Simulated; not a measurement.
# HgCu2I4, a composed functional: a self-consistent calculation at fixed positions

Program: an electronic-structure code (development build), plane waves with its own PAW datasets. The cell is strained, with displaced atoms. It was generated, and needn't be a real material.

## Input

Lengths are in Å, energies in eV and positions fractional. Keys for the starting density, mixing and convergence are left out.

```yaml
crystal:
  lattice:
    - [6.148745, -0.029775, -0.031889]
    - [-0.029775, 6.201566, 0.048505]
    - [-0.032177, 0.048944, 6.141307]
  atoms:
    - { symbol: Hg, position: [0.998529, 0.992788, 0.004981] }
    - { symbol: Cu, position: [0.98862, 0.493033, 0.497428] }
    - { symbol: Cu, position: [0.49013, 0.005728, 0.484379] }
    - { symbol: I, position: [0.252756, 0.256563, 0.28099] }
    - { symbol: I, position: [0.243613, 0.753335, 0.726292] }
    - { symbol: I, position: [0.730135, 0.733229, 0.279068] }
    - { symbol: I, position: [0.731157, 0.253469, 0.731367] }
kpoints:
  mp_grid: { grid: [3, 3, 3], shift: [0.0, 0.0, 0.5] }
magnetization:
  spin_polarized: false
scf:
  occupations: { method: fermi_dirac }
  lower_state_search: "off"
hamiltonian:
  pseudopotentials: { kind: paw }
  xc:
    exchange: { pbe: { weight: 1.0, kappa: 0.505, mu: 0.1272 } }
    correlation: lyp
basis:
  ecutwfc: 420
```

## Result

- Free energy: -56477.6751 eV per cell, -8068.2393 eV per atom (its zero depends on the PAW datasets)
- Energy extrapolated to zero smearing: -56477.6736 eV per cell
- Valence electrons: 126
- k-points at the start of the run: 14
- Spin: not polarised

Electrons near each atom are the smooth valence density's integral over a sphere (radii in Å: Hg 1.40, Cu 1.40, I 1.40). The spheres may overlap, only waves up to 11 Å⁻¹ are summed, and the values aren't ionic charges.

| Atom | Electrons |
|---|---|
| Hg 1 | 18.58 |
| Cu 2 | 18.52 |
| Cu 3 | 18.57 |
| I 4 | 15.15 |
| I 5 | 15.12 |
| I 6 | 15.13 |
| I 7 | 15.12 |

Long-wave Fourier components of the smooth valence density, as the integral over the cell of the density times exp(-iG·r), in electrons:

| h k l | d, Å | Re | Im |
|---|---|---|---|
| 0 1 0 | 6.201 | 15.4 | -0.68 |
| 1 0 0 | 6.148 | 14.3 | 0.14 |
| 0 0 1 | 6.141 | -27.1 | -2.28 |
| 0 1 1 | 4.398 | 16.0 | 1.80 |
| 1 -1 0 | 4.387 | -17.1 | -4.70 |
| 1 0 -1 | 4.367 | 16.0 | -1.10 |
| 1 1 0 | 4.345 | -16.9 | -2.17 |
| 0 1 -1 | 4.329 | 15.9 | 1.78 |
| 1 0 1 | 4.322 | 15.7 | 2.22 |
| 1 -1 -1 | 3.601 | 41.5 | 46.0 |
| 1 1 1 | 3.553 | 43.0 | 49.5 |
| 1 1 -1 | 3.541 | 49.5 | -43.1 |
| 1 -1 1 | 3.539 | 46.4 | -42.1 |
| 0 2 0 | 3.100 | 0.99 | 0.95 |

This state isn't known to be the ground state.
